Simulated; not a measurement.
# Sn2Sc, HSE06: a self-consistent calculation at fixed positions

Program: an electronic-structure code (development build), plane waves with its own PAW datasets. The cell is a crystal's, with a point defect. It was generated, and needn't be a real material.

## Input

Lengths are in Å, energies in eV and positions fractional. Keys for the starting density, mixing and convergence are left out.

```yaml
crystal:
  lattice:
    - [4.324619, 0.055421, -0.038125]
    - [0.055421, 4.296441, 0.052448]
    - [-0.038125, 0.052448, 4.360086]
  atoms:
    - { symbol: Sn, position: [0.966851, 0.482645, 0.484945] }
    - { symbol: Sn, position: [0.499577, 0.522645, 0.970507] }
    - { symbol: Sc, position: [0.975856, 0.037867, 0.951153] }
kpoints:
  mp_grid: { grid: [3, 3, 3], shift: [0, 0, 0] }
magnetization:
  spin_polarized: false
scf:
  occupations: { method: fermi_dirac, width: 0.0111 }
hamiltonian:
  pseudopotentials: { kind: paw }
  xc: hse06
basis:
  ecutwfc: 420
```

## Result

The hybrid ran on the mesh above. Its free energy and density were then corrected to a 4×4×4 mesh, by adding the change that a PBE run showed between the two meshes.

- Free energy: -14193.5522 eV per cell, -4731.1841 eV per atom (its zero depends on the PAW datasets)
- Valence electrons: 39
- k-points at the start of the run: 14
- Spin: not polarised

Electrons near each atom are the smooth valence density's integral over a sphere (radii in Å: Sn 1.40, Sc 1.40). The spheres may overlap, only waves up to 11 Å⁻¹ are summed, and the values aren't ionic charges.

| Atom | Electrons |
|---|---|
| Sn 1 | 12.33 |
| Sn 2 | 12.32 |
| Sc 3 | 9.43 |

Long-wave Fourier components of the smooth valence density, as the integral over the cell of the density times exp(-iG·r), in electrons:

| h k l | d, Å | Re | Im |
|---|---|---|---|
| 0 0 1 | 4.359 | 7.53 | 3.39 |
| 1 0 0 | 4.323 | 7.67 | 3.36 |
| 0 1 0 | 4.294 | -12.9 | -1.57 |
| 1 0 -1 | 3.097 | -10.3 | -0.42 |
| 0 1 1 | 3.097 | 6.17 | 1.75 |
| 1 1 0 | 3.087 | 6.63 | -4.35 |
| 1 0 1 | 3.042 | -10.4 | -1.18 |
| 0 1 -1 | 3.022 | 5.68 | -0.47 |
| 1 -1 0 | 3.008 | 5.60 | 2.76 |
| 1 1 1 | 2.525 | 18.4 | 4.26 |
| 1 1 -1 | 2.514 | 18.0 | -2.70 |
| 1 -1 -1 | 2.511 | 18.9 | 0.18 |
| 1 -1 1 | 2.442 | 16.7 | 6.71 |
| 0 0 2 | 2.179 | 14.9 | 5.87 |

This state isn't known to be the ground state.
